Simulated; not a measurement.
# I4Nb3ScSe4, a composed functional +U: a self-consistent calculation at fixed positions

Program: an electronic-structure code (development build), plane waves with its own PAW datasets. The cell is a crystal's, with a point defect. It was generated, and needn't be a real material.

## Input

Lengths are in Å, energies in eV and positions fractional. Keys for the starting density, mixing and convergence are left out.

```yaml
crystal:
  lattice:
    - [0.083968, 5.421427, 5.314983]
    - [5.277474, 0.025359, 5.373592]
    - [5.210476, 5.413038, 0.092357]
  atoms:
    - { symbol: I, position: [0.140062, 0.103229, 0.134539] }
    - { symbol: I, position: [0.63504, 0.117534, 0.123586] }
    - { symbol: I, position: [0.112367, 0.115651, 0.636777] }
    - { symbol: I, position: [0.107376, 0.608335, 0.13] }
    - { symbol: Nb, position: [0.420946, 0.396914, 0.399992] }
    - { symbol: Nb, position: [0.76358, 0.407688, 0.419958] }
    - { symbol: Sc, position: [0.408123, 0.4053, 0.783119] }
    - { symbol: Nb, position: [0.380517, 0.789348, 0.416811] }
    - { symbol: Se, position: [0.626191, 0.652676, 0.629797] }
    - { symbol: Se, position: [0.088934, 0.634948, 0.62787] }
    - { symbol: Se, position: [0.648258, 0.635089, 0.088836] }
    - { symbol: Se, position: [0.62599, 0.125173, 0.637379] }
kpoints:
  mp_grid: { grid: [3, 3, 3], shift: [0.0, 0.5, 0.5] }
magnetization:
  spin_polarized: false
scf:
  occupations: { method: gaussian, width: 0.0695 }
  lower_state_search: "off"
hamiltonian:
  pseudopotentials: { kind: paw }
  xc: { exchange: slater, correlation: pbe }
  hubbard:
    projectors: all-electron-ortho-atomic
    sites: [{ species: Nb, l: d, u_eff: 2.99 }]
basis:
  ecutwfc: 420
```

## Result

- Free energy: -65818.8769 eV per cell, -5484.9064 eV per atom (its zero depends on the PAW datasets)
- Energy extrapolated to zero smearing: -65818.8769 eV per cell
- Valence electrons: 182
- k-points at the start of the run: 14
- Spin: not polarised

Electrons near each atom are the smooth valence density's integral over a sphere (radii in Å: I 1.40, Nb 1.40, Sc 1.40, Se 1.40). The spheres may overlap, only waves up to 11 Å⁻¹ are summed, and the values aren't ionic charges.

| Atom | Electrons |
|---|---|
| I 1 | 15.08 |
| I 2 | 15.07 |
| I 3 | 15.07 |
| I 4 | 15.08 |
| Nb 5 | 11.50 |
| Nb 6 | 11.71 |
| Sc 7 | 10.13 |
| Nb 8 | 11.48 |
| Se 9 | 15.12 |
| Se 10 | 15.16 |
| Se 11 | 15.11 |
| Se 12 | 15.50 |

Eigenvalues of the Hubbard occupation matrices (for one spin):

- Nb 5 4d: 0.32 0.34 0.36 0.52 0.58
- Nb 6 4d: 0.33 0.37 0.40 0.51 0.57
- Nb 8 4d: 0.33 0.37 0.38 0.49 0.55

Long-wave Fourier components of the smooth valence density, as its integral over the cell times exp(-iG·r), in electrons:

| h k l | d, Å | Re | Im |
|---|---|---|---|
| 1 1 1 | 6.198 | -23.6 | 6.19 |
| 0 1 0 | 6.160 | -17.9 | -3.33 |
| 1 0 0 | 6.065 | -18.6 | -1.45 |
| 0 0 1 | 6.053 | -21.9 | -4.59 |
| 1 0 1 | 5.404 | 8.99 | 1.21 |
| 1 1 0 | 5.296 | 9.85 | -0.30 |
| 0 1 1 | 5.200 | 9.94 | 0.90 |
| 2 1 1 | 3.795 | 5.83 | 4.16 |
| 0 1 -1 | 3.771 | 5.92 | -0.10 |
| 1 2 1 | 3.765 | 5.17 | 2.94 |
| 1 1 2 | 3.753 | 5.53 | 2.16 |
| 1 -1 0 | 3.742 | 3.75 | -7.18 |
| 1 0 -1 | 3.659 | 7.56 | 2.11 |
| 2 1 2 | 3.259 | 10.6 | 13.1 |

This state isn't known to be the ground state.
